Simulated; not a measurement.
# B6O2Rb6C2, r2SCAN: a self-consistent calculation at fixed positions

Program: an electronic-structure code (development build), plane waves with its own PAW datasets. The cell is a known structure type with other elements put in, at an estimated volume. It was generated, and needn't be a real material.

## Input

Lengths are in Å, energies in eV and positions fractional. Keys for the starting density, mixing and convergence are left out.

```yaml
crystal:
  lattice:
    - [3.863534, 2.230615, 5.778624]
    - [-3.863534, 2.230615, 5.778624]
    - [0.0, -4.461229, 5.778624]
  atoms:
    - { symbol: B, position: [0.9163, 0.75, 0.5837] }
    - { symbol: B, position: [0.5837, 0.9163, 0.75] }
    - { symbol: B, position: [0.75, 0.5837, 0.9163] }
    - { symbol: B, position: [0.0837, 0.25, 0.4163] }
    - { symbol: B, position: [0.4163, 0.0837, 0.25] }
    - { symbol: B, position: [0.25, 0.4163, 0.0837] }
    - { symbol: O, position: [0.0, 0.0, 0.0] }
    - { symbol: O, position: [0.5, 0.5, 0.5] }
    - { symbol: Rb, position: [0.318, 0.75, 0.182] }
    - { symbol: Rb, position: [0.182, 0.318, 0.75] }
    - { symbol: Rb, position: [0.75, 0.182, 0.318] }
    - { symbol: Rb, position: [0.682, 0.25, 0.818] }
    - { symbol: Rb, position: [0.818, 0.682, 0.25] }
    - { symbol: Rb, position: [0.25, 0.818, 0.682] }
    - { symbol: C, position: [0.75, 0.75, 0.75] }
    - { symbol: C, position: [0.25, 0.25, 0.25] }
kpoints:
  mp_grid: { grid: [3, 3, 3], shift: [0.5, 0.5, 0.5] }
magnetization:
  spin_polarized: false
scf:
  occupations: { method: fermi_dirac, width: 0.0305 }
  lower_state_search: "off"
hamiltonian:
  pseudopotentials: { kind: paw }
  xc: r2scan
basis:
  ecutwfc: 500
```

## Result

- Free energy: -22226.3202 eV per cell, -1389.1450 eV per atom (its zero depends on the PAW datasets)
- Energy extrapolated to zero smearing: -22226.3018 eV per cell
- Valence electrons: 92
- k-points at the start of the run: 6
- Spin: not polarised

Electrons near each atom are the smooth valence density's integral over a sphere (radii in Å: B 1.15, O 0.95, Rb 1.40, C 1.06). The spheres may overlap, only waves up to 11 Å⁻¹ are summed, and the values aren't ionic charges.

| Atom | Electrons |
|---|---|
| B 1 | 3.29 |
| B 2 | 3.29 |
| B 3 | 3.29 |
| B 4 | 3.29 |
| B 5 | 3.29 |
| B 6 | 3.29 |
| O 7 | 5.54 |
| O 8 | 5.54 |
| Rb 9 | 7.55 |
| Rb 10 | 7.55 |
| Rb 11 | 7.55 |
| Rb 12 | 7.55 |
| Rb 13 | 7.55 |
| Rb 14 | 7.55 |
| C 15 | 5.26 |
| C 16 | 5.26 |

Long-wave Fourier components of the smooth valence density, as its integral over the cell times exp(-iG·r), in electrons:

| h k l | d, Å | Re | Im |
|---|---|---|---|
| 1 1 0 | 5.297 | 6.99 | 0.00 |
| 0 1 1 | 5.297 | 6.99 | 0.00 |
| 1 0 1 | 5.297 | 6.99 | 0.00 |
| 1 -1 0 | 3.864 | 5.31 | 0.00 |
| 0 1 -1 | 3.864 | 5.31 | 0.00 |
| 1 0 -1 | 3.864 | 5.31 | 0.00 |
| 1 2 1 | 3.638 | 14.6 | 0.00 |
| 2 1 1 | 3.638 | 14.6 | 0.00 |
| 1 1 2 | 3.638 | 14.6 | 0.00 |
| 0 2 1 | 3.212 | -11.2 | 0.00 |
| 1 2 0 | 3.212 | 11.2 | 0.00 |
| 2 0 1 | 3.212 | 11.2 | 0.00 |
| 2 1 0 | 3.212 | -11.2 | 0.00 |
| 0 1 2 | 3.212 | 11.2 | 0.00 |

This state isn't known to be the ground state.
